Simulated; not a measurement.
# Mg2K2Cs2, a composed functional: a self-consistent calculation at fixed positions

Program: an electronic-structure code (development build), plane waves with its own PAW datasets. The cell is a known structure type with other elements put in, at an estimated volume. It was generated, and needn't be a real material.

## Input

Lengths are in Å, energies in eV and positions fractional. Keys for the starting density, mixing and convergence are left out.

```yaml
crystal:
  lattice:
    - [4.963508, 0.0, 0.0]
    - [0.0, 4.963508, 0.0]
    - [0.0, 0.0, 8.088222]
  atoms:
    - { symbol: Mg, position: [0.25, 0.25, 0.21] }
    - { symbol: Mg, position: [0.75, 0.75, 0.79] }
    - { symbol: K, position: [0.75, 0.25, 0.0] }
    - { symbol: K, position: [0.25, 0.75, 0.0] }
    - { symbol: Cs, position: [0.25, 0.25, 0.65] }
    - { symbol: Cs, position: [0.75, 0.75, 0.35] }
kpoints:
  mp_grid: { grid: [4, 4, 3], shift: [0.5, 0.5, 0.5] }
magnetization:
  spin_polarized: false
scf:
  occupations: { method: gaussian, width: 0.0274 }
  lower_state_search: "off"
hamiltonian:
  pseudopotentials: { kind: paw }
  xc: { exchange: r2scan, correlation: pbe }
basis:
  ecutwfc: 500
```

## Result

- Free energy: -18302.5186 eV per cell, -3050.4198 eV per atom (its zero depends on the PAW datasets)
- Energy extrapolated to zero smearing: -18302.5186 eV per cell
- Valence electrons: 56
- k-points at the start of the run: 6
- Spin: not polarised

Electrons near each atom are the smooth valence density's integral over a sphere (radii in Å: Mg 1.40, K 1.40, Cs 1.40). The spheres may overlap, only waves up to 11 Å⁻¹ are summed, and the values aren't ionic charges.

| Atom | Electrons |
|---|---|
| Mg 1 | 9.00 |
| Mg 2 | 9.00 |
| K 3 | 8.00 |
| K 4 | 8.00 |
| Cs 5 | 6.73 |
| Cs 6 | 6.73 |

Long-wave Fourier components of the smooth valence density, as its integral over the cell times exp(-iG·r), in electrons:

| h k l | d, Å | Re | Im |
|---|---|---|---|
| 0 0 1 | 8.088 | 12.0 | 0.00 |
| 0 1 1 | 4.230 | -7.85 | 0.00 |
| 0 1 -1 | 4.230 | 7.85 | 0.00 |
| 1 0 1 | 4.230 | -7.85 | 0.00 |
| 1 0 -1 | 4.230 | 7.85 | 0.00 |
| 0 0 2 | 4.044 | -4.63 | 0.00 |
| 1 1 0 | 3.510 | -11.6 | 0.00 |
| 1 -1 0 | 3.510 | 11.6 | 0.00 |
| 1 1 1 | 3.220 | 10.9 | 0.00 |
| 1 1 -1 | 3.220 | 10.9 | 0.00 |
| 1 -1 1 | 3.220 | -10.9 | 0.00 |
| 1 -1 -1 | 3.220 | -10.9 | 0.00 |
| 0 1 2 | 3.135 | -13.2 | 0.00 |
| 0 1 -2 | 3.135 | 13.2 | 0.00 |

This state isn't known to be the ground state.
